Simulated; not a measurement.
# S4Al2Cu2, BLYP: a self-consistent calculation at fixed positions

Program: an electronic-structure code (development build), plane waves with its own PAW datasets. The cell matches entry 1542201 of the Crystallography Open Database, at 0.980 times its volume per atom.

## Input

Lengths are in Å, energies in eV and positions fractional. Keys for the starting density, mixing and convergence are left out.

```yaml
crystal:
  lattice:
    - [0.0, 5.275636, 0.0]
    - [5.275636, 0.0, 0.0]
    - [2.637818, 2.637818, -5.174334]
  atoms:
    - { symbol: S, position: [0.375, 0.395, 0.75] }
    - { symbol: S, position: [0.605, 0.125, 0.25] }
    - { symbol: S, position: [0.875, 0.855, 0.75] }
    - { symbol: S, position: [0.145, 0.625, 0.25] }
    - { symbol: Al, position: [0.5, 0.5, 0.0] }
    - { symbol: Al, position: [0.25, 0.75, 0.5] }
    - { symbol: Cu, position: [0.0, 0.0, 0.0] }
    - { symbol: Cu, position: [0.75, 0.25, 0.5] }
kpoints:
  mp_grid: { grid: [4, 4, 4], shift: [0.0, 0.0, 0.5] }
magnetization:
  spin_polarized: false
scf:
  occupations: { method: cold, width: 0.0152 }
  lower_state_search: "off"
hamiltonian:
  pseudopotentials: { kind: paw }
  xc: blyp
basis:
  ecutwfc: 420
```

## Result

- Free energy: -17983.1262 eV per cell, -2247.8908 eV per atom (its zero depends on the PAW datasets)
- Energy extrapolated to zero smearing: -17983.1262 eV per cell
- Valence electrons: 68
- k-points at the start of the run: 11
- Spin: not polarised

Electrons near each atom are the smooth valence density's integral over a sphere (radii in Å: S 1.32, Al 1.40, Cu 1.40). The spheres may overlap, only waves up to 11 Å⁻¹ are summed, and the values aren't ionic charges.

| Atom | Electrons |
|---|---|
| S 1 | 5.63 |
| S 2 | 5.63 |
| S 3 | 5.63 |
| S 4 | 5.63 |
| Al 5 | 2.76 |
| Al 6 | 2.76 |
| Cu 7 | 18.72 |
| Cu 8 | 18.72 |

Long-wave Fourier components of the smooth valence density, as its integral over the cell times exp(-iG·r), in electrons:

| h k l | d, Å | Re | Im |
|---|---|---|---|
| 0 1 0 | 4.700 | 14.6 | -14.6 |
| 0 1 1 | 4.700 | 14.6 | 14.6 |
| 1 0 0 | 4.700 | 14.6 | 14.6 |
| 1 0 1 | 4.700 | 14.6 | -14.6 |
| 1 1 0 | 3.026 | 30.3 | 10.9 |
| 1 1 2 | 3.026 | 30.3 | -10.9 |
| 1 -1 1 | 3.026 | 30.3 | 10.9 |
| 1 -1 -1 | 3.026 | 30.3 | -10.9 |
| 0 1 2 | 2.887 | 14.4 | -14.4 |
| 0 1 -1 | 2.887 | 14.4 | 14.4 |
| 1 0 2 | 2.887 | 14.4 | 14.4 |
| 1 0 -1 | 2.887 | 14.4 | -14.4 |
| 0 2 1 | 2.638 | 19.8 | 0.00 |
| 2 0 1 | 2.638 | 19.8 | 0.00 |

This state isn't known to be the ground state.
